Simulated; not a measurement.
# NiGa15N16, PBE: a self-consistent calculation at fixed positions

Program: an electronic-structure code (development build), plane waves with its own PAW datasets. The cell is a crystal's, with a point defect. It was generated, and needn't be a real material.

## Input

Lengths are in Å, energies in eV and positions fractional. Keys for the starting density, mixing and convergence are left out.

```yaml
crystal:
  lattice:
    - [-4.48421364, 4.48421364, 4.48421364]
    - [4.48421364, -4.48421364, 4.48421364]
    - [4.48421364, 4.48421364, -4.48421364]
  atoms:
    - { symbol: Ni, position: [0.0, 0.0, 0.0], spin: 3.0 }
    - { symbol: Ga, position: [0.0, 0.25, 0.75] }
    - { symbol: Ga, position: [0.0, 0.5, 0.5] }
    - { symbol: Ga, position: [0.0, 0.75, 0.25] }
    - { symbol: Ga, position: [0.25, 0.0, 0.75] }
    - { symbol: Ga, position: [0.25, 0.25, 0.5] }
    - { symbol: Ga, position: [0.25, 0.5, 0.25] }
    - { symbol: Ga, position: [0.25, 0.75, 0.0] }
    - { symbol: Ga, position: [0.5, 0.0, 0.5] }
    - { symbol: Ga, position: [0.5, 0.25, 0.25] }
    - { symbol: Ga, position: [0.5, 0.5, 0.0] }
    - { symbol: Ga, position: [0.5, 0.75, 0.75] }
    - { symbol: Ga, position: [0.75, 0.0, 0.25] }
    - { symbol: Ga, position: [0.75, 0.25, 0.0] }
    - { symbol: Ga, position: [0.75, 0.5, 0.75] }
    - { symbol: Ga, position: [0.75, 0.75, 0.5] }
    - { symbol: "N", position: [0.260841269, 0.260841269, 0.260841269] }
    - { symbol: "N", position: [0.25, 0.5, 0.0] }
    - { symbol: "N", position: [0.25, 0.75, 0.75] }
    - { symbol: "N", position: [0.25, 0.0, 0.5] }
    - { symbol: "N", position: [0.5, 0.25, 0.0] }
    - { symbol: "N", position: [0.5, 0.5, 0.75] }
    - { symbol: "N", position: [0.5, 0.75, 0.5] }
    - { symbol: "N", position: [0.5, 0.0, 0.25] }
    - { symbol: "N", position: [0.75, 0.25, 0.75] }
    - { symbol: "N", position: [0.75, 0.5, 0.5] }
    - { symbol: "N", position: [0.75, 0.75, 0.25] }
    - { symbol: "N", position: [0.739158731, 0.0, 0.0] }
    - { symbol: "N", position: [0.0, 0.25, 0.5] }
    - { symbol: "N", position: [0.0, 0.5, 0.25] }
    - { symbol: "N", position: [0.0, 0.739158731, 0.0] }
    - { symbol: "N", position: [0.0, 0.0, 0.739158731] }
kpoints:
  mp_grid: { grid: [3, 3, 3], shift: [0.5, 0.5, 0.5] }
magnetization:
  spin_polarized: true
scf:
  occupations: { method: fermi_dirac }
hamiltonian:
  pseudopotentials: { kind: paw }
  xc: pbe
basis:
  ecutwfc: 420
```

## Result

- Free energy: -68739.5637 eV per cell, -2148.1114 eV per atom (its zero depends on the PAW datasets)
- Energy extrapolated to zero smearing: -68739.5501 eV per cell
- Valence electrons: 293
- k-points at the start of the run: 4
- Spin: collinear

Electrons near each atom are the smooth valence density's integral over a sphere (radii in Å: Ni 1.38, Ga 1.40, N 1.02). The spheres may overlap, only waves up to 11 Å⁻¹ are summed, and the values aren't ionic charges. The spin moments are the program's own, from other spheres that don't overlap.

| Atom | Electrons | Spin moment, μB |
|---|---|---|
| Ni 1 | 17.82 | 1.54 |
| Ga 2 | 13.10 | 0.00 |
| Ga 3 | 13.07 | 0.00 |
| Ga 4 | 13.10 | 0.00 |
| Ga 5 | 13.10 | 0.00 |
| Ga 6 | 13.10 | 0.00 |
| Ga 7 | 13.10 | 0.00 |
| Ga 8 | 13.10 | 0.00 |
| Ga 9 | 13.07 | 0.00 |
| Ga 10 | 13.10 | 0.00 |
| Ga 11 | 13.07 | 0.00 |
| Ga 12 | 13.10 | 0.00 |
| Ga 13 | 13.10 | 0.00 |
| Ga 14 | 13.10 | 0.00 |
| Ga 15 | 13.10 | 0.00 |
| Ga 16 | 13.10 | 0.00 |
| N 17 | 4.99 | 0.19 |
| N 18 | 5.02 | 0.02 |
| N 19 | 5.02 | 0.02 |
| N 20 | 5.02 | 0.02 |
| N 21 | 5.02 | 0.02 |
| N 22 | 5.02 | 0.02 |
| N 23 | 5.02 | 0.02 |
| N 24 | 5.02 | 0.02 |
| N 25 | 5.02 | 0.02 |
| N 26 | 5.02 | 0.02 |
| N 27 | 5.02 | 0.02 |
| N 28 | 4.99 | 0.19 |
| N 29 | 5.02 | 0.02 |
| N 30 | 5.02 | 0.02 |
| N 31 | 4.99 | 0.19 |
| N 32 | 4.99 | 0.19 |

Long-wave Fourier components of the smooth valence density, as its integral over the cell times exp(-iG·r), in electrons:

| h k l | d, Å | Re | Im |
|---|---|---|---|
| 0 0 1 | 6.342 | 4.30 | 0.00 |
| 0 1 0 | 6.342 | 4.30 | 0.00 |
| 0 1 -1 | 6.342 | 4.30 | 0.00 |
| 1 0 0 | 6.342 | 4.30 | 0.00 |
| 1 0 -1 | 6.342 | 4.30 | 0.00 |
| 1 -1 0 | 6.342 | 4.30 | 0.00 |
| 1 1 -1 | 4.484 | 3.66 | 0.00 |
| 1 -1 1 | 4.484 | 3.66 | 0.00 |
| 1 -1 -1 | 4.484 | 3.66 | 0.00 |
| 0 1 1 | 3.661 | 4.18 | 0.49 |
| 0 1 -2 | 3.661 | 4.18 | 0.49 |
| 0 2 -1 | 3.661 | 4.18 | -0.49 |
| 1 0 1 | 3.661 | 4.18 | 0.49 |
| 1 0 -2 | 3.661 | 4.18 | 0.49 |

This state isn't known to be the ground state.
